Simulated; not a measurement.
# Ag2Se4Al2, a composed functional: a self-consistent calculation at fixed positions

Program: an electronic-structure code (development build), plane waves with its own PAW datasets. The cell is strained, with displaced atoms. It was generated, and needn't be a real material.

## Input

Lengths are in Å, energies in eV and positions fractional. Keys for the starting density, mixing and convergence are left out.

```yaml
crystal:
  lattice:
    - [-0.093492, 5.891932, -0.051651]
    - [6.342838, -0.093492, 0.107716]
    - [3.027465, 2.945833, -5.237967]
  atoms:
    - { symbol: Ag, position: [0.018795, 0.021557, 0.987182] }
    - { symbol: Ag, position: [0.763668, 0.285531, 0.474976] }
    - { symbol: Se, position: [0.322981, 0.369479, 0.806643] }
    - { symbol: Se, position: [0.599559, 0.136756, 0.272003] }
    - { symbol: Se, position: [0.90198, 0.882796, 0.715376] }
    - { symbol: Se, position: [0.115491, 0.639696, 0.275854] }
    - { symbol: Al, position: [0.513707, 0.46381, 0.023933] }
    - { symbol: Al, position: [0.273266, 0.77428, 0.480606] }
kpoints:
  mp_grid: { grid: [4, 3, 4], shift: [0.5, 0.5, 0.5] }
magnetization:
  spin_polarized: false
scf:
  occupations: { method: fermi_dirac }
  lower_state_search: "off"
hamiltonian:
  pseudopotentials: { kind: paw }
  xc: { exchange: { rpbe: 0.69, slater: 0.31 }, correlation: lyp }
basis:
  ecutwfc: 420
```

## Result

- Free energy: -37869.7897 eV per cell, -4733.7237 eV per atom (its zero depends on the PAW datasets)
- Energy extrapolated to zero smearing: -37869.7895 eV per cell
- Valence electrons: 108
- k-points at the start of the run: 24
- Spin: not polarised

Electrons near each atom are the smooth valence density's integral over a sphere (radii in Å: Ag 1.40, Se 1.40, Al 1.40). The spheres may overlap, only waves up to 11 Å⁻¹ are summed, and the values aren't ionic charges.

| Atom | Electrons |
|---|---|
| Ag 1 | 18.25 |
| Ag 2 | 18.15 |
| Se 3 | 15.26 |
| Se 4 | 15.33 |
| Se 5 | 15.09 |
| Se 6 | 15.18 |
| Al 7 | 2.04 |
| Al 8 | 2.17 |

Long-wave Fourier components of the smooth valence density, as the integral over the cell of the density times exp(-iG·r), in electrons:

| h k l | d, Å | Re | Im |
|---|---|---|---|
| 0 1 0 | 5.516 | 12.4 | -17.8 |
| 0 1 1 | 5.347 | 11.0 | 8.84 |
| 0 0 1 | 5.263 | -2.18 | -2.49 |
| 1 0 1 | 5.177 | 14.0 | -14.5 |
| 1 0 0 | 5.103 | 20.1 | 7.32 |
| 1 -1 0 | 4.380 | -0.07 | -5.12 |
| 1 1 1 | 4.251 | -0.33 | -3.40 |
| 1 -1 1 | 3.429 | 26.8 | 52.4 |
| 1 1 0 | 3.325 | 25.1 | 37.9 |
| 1 -1 -1 | 3.308 | 39.1 | -43.2 |
| 1 1 2 | 3.289 | 20.3 | -45.5 |
| 0 2 1 | 3.169 | -17.0 | 2.70 |
| 0 1 -1 | 3.116 | 12.3 | 3.17 |
| 1 0 2 | 3.037 | 15.6 | 8.35 |

This state isn't known to be the ground state.
